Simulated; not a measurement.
# O3VCu, PBE: a self-consistent calculation at fixed positions

Program: an electronic-structure code (development build), plane waves with its own PAW datasets. The cell matches entry 1526340 of the Crystallography Open Database, at 0.978 times its volume per atom.

## Input

Lengths are in Å, energies in eV and positions fractional. Keys for the starting density, mixing and convergence are left out.

```yaml
crystal:
  lattice:
    - [4.927685, 0.0, 0.0]
    - [2.356487, 4.816577, 0.0]
    - [-2.388368, 1.138164, 4.099201]
  atoms:
    - { symbol: O, position: [0.3546, 0.2248, 0.9717] }
    - { symbol: V, position: [0.2087, 0.9368, 0.852] }
    - { symbol: O, position: [0.0112, 0.7636, 0.5628] }
    - { symbol: O, position: [0.2734, 0.7679, 0.2073] }
    - { symbol: Cu, position: [0.2214, 0.429, 0.3612] }
kpoints:
  mp_grid: { grid: [5, 4, 5], shift: [0.5, 0.0, 0.5] }
magnetization:
  spin_polarized: false
scf:
  occupations: { method: fermi_dirac }
  lower_state_search: "off"
hamiltonian:
  pseudopotentials: { kind: paw }
  xc: pbe
basis:
  ecutwfc: 420
```

## Result

- Free energy: -11235.6967 eV per cell, -2247.1393 eV per atom (its zero depends on the PAW datasets)
- Energy extrapolated to zero smearing: -11235.6540 eV per cell
- Valence electrons: 50
- k-points at the start of the run: 51
- Spin: not polarised

Electrons near each atom are the smooth valence density's integral over a sphere (radii in Å: O 0.95, V 1.40, Cu 1.40). The spheres may overlap, only waves up to 11 Å⁻¹ are summed, and the values aren't ionic charges.

| Atom | Electrons |
|---|---|
| O 1 | 5.43 |
| V 2 | 12.83 |
| O 3 | 5.53 |
| O 4 | 5.54 |
| Cu 5 | 17.98 |

Long-wave Fourier components of the smooth valence density, as the integral over the cell of the density times exp(-iG·r), in electrons:

| h k l | d, Å | Re | Im |
|---|---|---|---|
| 0 1 0 | 4.641 | -3.66 | 2.19 |
| 0 0 1 | 4.099 | -2.84 | -6.73 |
| 1 0 -1 | 4.060 | 0.22 | -2.56 |
| 1 1 0 | 4.059 | -2.32 | 11.8 |
| 1 0 0 | 3.719 | 6.43 | -33.7 |
| 1 1 -1 | 3.599 | -6.34 | -21.1 |
| 0 1 1 | 3.585 | 10.3 | 15.4 |
| 0 1 -1 | 2.731 | 16.6 | -16.1 |
| 1 -1 -1 | 2.702 | -20.0 | -13.2 |
| 1 2 0 | 2.654 | 17.3 | -1.54 |
| 1 1 1 | 2.475 | 14.6 | -6.70 |
| 2 1 -1 | 2.462 | -13.2 | -4.26 |
| 1 0 -2 | 2.439 | -18.1 | 3.48 |
| 1 -1 0 | 2.378 | 1.32 | -0.71 |

This state isn't known to be the ground state.
